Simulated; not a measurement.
# VK2F6, r2SCAN: a self-consistent calculation at fixed positions

Program: an electronic-structure code (development build), plane waves with its own PAW datasets. The cell is a known structure type with other elements put in, at an estimated volume. It was generated, and needn't be a real material.

## Input

Lengths are in Å, energies in eV and positions fractional. Keys for the starting density, mixing and convergence are left out.

```yaml
crystal:
  lattice:
    - [0.0, 4.13236913, 4.13236913]
    - [4.13236913, 0.0, 4.13236913]
    - [4.13236913, 4.13236913, 0.0]
  atoms:
    - { symbol: V, position: [0.0, 0.0, 0.0], spin: 1.0 }
    - { symbol: K, position: [0.25, 0.25, 0.25] }
    - { symbol: K, position: [0.75, 0.75, 0.75] }
    - { symbol: F, position: [0.769171365, 0.230828635, 0.230828635] }
    - { symbol: F, position: [0.230828635, 0.769171365, 0.769171365] }
    - { symbol: F, position: [0.230828635, 0.769171365, 0.230828635] }
    - { symbol: F, position: [0.769171365, 0.230828635, 0.769171365] }
    - { symbol: F, position: [0.230828635, 0.230828635, 0.769171365] }
    - { symbol: F, position: [0.769171365, 0.769171365, 0.230828635] }
kpoints:
  mp_grid: { grid: [4, 4, 4], shift: [0.0, 0.0, 0.0] }
magnetization:
  spin_polarized: true
scf:
  occupations: { method: gaussian, width: 0.0375 }
hamiltonian:
  pseudopotentials: { kind: paw }
  xc: r2scan
basis:
  ecutwfc: 500
```

## Result

- Free energy: -10871.7703 eV per cell, -1207.9745 eV per atom (its zero depends on the PAW datasets)
- Energy extrapolated to zero smearing: -10871.7703 eV per cell
- Valence electrons: 73
- k-points at the start of the run: 36 (the crystal's symmetry wasn't imposed)
- Spin: collinear
- Total spin moment of the cell: about 1.0 μB

Electrons near each atom are the smooth valence density's integral over a sphere (radii in Å: V 1.40, K 1.40, F 0.96). The spheres may overlap, only waves up to 11 Å⁻¹ are summed, and the values aren't ionic charges. The spin moments are the program's own, from other spheres that don't overlap.

| Atom | Electrons | Spin moment, μB |
|---|---|---|
| V 1 | 13.14 | 0.81 |
| K 2 | 7.81 | 0.00 |
| K 3 | 7.81 | 0.00 |
| F 4 | 6.71 | -0.01 |
| F 5 | 6.71 | -0.01 |
| F 6 | 6.71 | -0.01 |
| F 7 | 6.71 | -0.01 |
| F 8 | 6.72 | 0.01 |
| F 9 | 6.72 | 0.01 |

Long-wave Fourier components of the smooth valence density, as the integral over the cell of the density times exp(-iG·r), in electrons:

| h k l | d, Å | Re | Im |
|---|---|---|---|
| 0 0 1 | 4.772 | 14.8 | 0.00 |
| 0 1 0 | 4.772 | 14.8 | 0.00 |
| 1 0 0 | 4.772 | 14.8 | 0.00 |
| 1 1 1 | 4.772 | 14.8 | 0.00 |
| 0 1 1 | 4.132 | 9.87 | 0.00 |
| 1 0 1 | 4.132 | 9.87 | 0.00 |
| 1 1 0 | 4.132 | 9.77 | 0.00 |
| 0 1 -1 | 2.922 | 7.55 | 0.00 |
| 1 0 -1 | 2.922 | 7.55 | 0.00 |
| 1 1 2 | 2.922 | 7.52 | 0.00 |
| 1 2 1 | 2.922 | 7.55 | 0.00 |
| 1 -1 0 | 2.922 | 7.68 | 0.00 |
| 2 1 1 | 2.922 | 7.55 | 0.00 |
| 0 1 2 | 2.492 | 5.86 | 0.00 |

This state isn't known to be the ground state.
